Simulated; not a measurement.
# Cu2AsS3, r2SCAN: a self-consistent calculation at fixed positions

Program: an electronic-structure code (development build), plane waves with its own PAW datasets. The system is an isolated atom, molecule or cluster in a periodic box.

## Input

Lengths are in Å, energies in eV and positions fractional. Keys for the starting density, mixing and convergence are left out.

```yaml
crystal:
  lattice:
    - [16.441932, 0.0, 0.0]
    - [0.0, 16.441932, 0.0]
    - [0.0, 0.0, 16.441932]
  atoms:
    - { symbol: Cu, position: [0.5, 0.5, 0.5], spin: 1 }
    - { symbol: As, position: [0.612247395, 0.5, 0.403013605] }
    - { symbol: S, position: [0.50612855, 0.615442427, 0.581525866] }
    - { symbol: S, position: [0.50612855, 0.384557573, 0.581525866] }
    - { symbol: S, position: [0.388527399, 0.5, 0.413804779] }
    - { symbol: Cu, position: [0.5, 0.269115147, 0.5], spin: 1 }
kpoints:
  mp_grid: { grid: [1, 1, 1], shift: [0.0, 0.0, 0.0] }
magnetization:
  spin_polarized: true
scf:
  occupations: { method: fermi_dirac }
hamiltonian:
  pseudopotentials: { kind: paw }
  xc: r2scan
basis:
  ecutwfc: 500
```

## Result

- Free energy: -20835.2614 eV per cell, -3472.5436 eV per atom (its zero depends on the PAW datasets)
- Energy extrapolated to zero smearing: -20835.1669 eV per cell
- Valence electrons: 71
- k-points at the start of the run: 1
- Spin: collinear
- Total spin moment of the cell: about 5.8 μB

Electrons near each atom are the smooth valence density's integral over a sphere (radii in Å: Cu 1.40, As 1.40, S 1.32). The spheres may overlap, only waves up to 11 Å⁻¹ are summed, and the values aren't ionic charges. The spin moments are the program's own, from other spheres that don't overlap.

| Atom | Electrons | Spin moment, μB |
|---|---|---|
| Cu 1 | 18.55 | 0.43 |
| As 2 | 13.56 | 0.85 |
| S 3 | 4.89 | 0.87 |
| S 4 | 5.07 | 0.34 |
| S 5 | 4.90 | 0.81 |
| Cu 6 | 18.01 | 0.06 |

Long-wave Fourier components of the smooth valence density, as its integral over the cell times exp(-iG·r), in electrons:

| h k l | d, Å | Re | Im |
|---|---|---|---|
| 0 0 1 | 16.442 | -64.8 | -5.57 |
| 0 1 0 | 16.442 | -50.6 | -18.5 |
| 1 0 0 | 16.442 | -64.9 | 6.19 |
| 0 1 1 | 11.626 | 45.2 | 25.3 |
| 0 1 -1 | 11.626 | 45.0 | 11.3 |
| 1 0 1 | 11.626 | 63.0 | -2.05 |
| 1 0 -1 | 11.626 | 56.5 | -7.78 |
| 1 1 0 | 11.626 | 44.9 | 12.3 |
| 1 -1 0 | 11.626 | 44.8 | -24.3 |
| 1 1 1 | 9.493 | -43.8 | -17.7 |
| 1 1 -1 | 9.493 | -37.1 | -9.01 |
| 1 -1 1 | 9.493 | -43.6 | 18.6 |
| 1 -1 -1 | 9.493 | -37.2 | 27.2 |
| 0 0 2 | 8.221 | 49.2 | 8.51 |

This state isn't known to be the ground state.
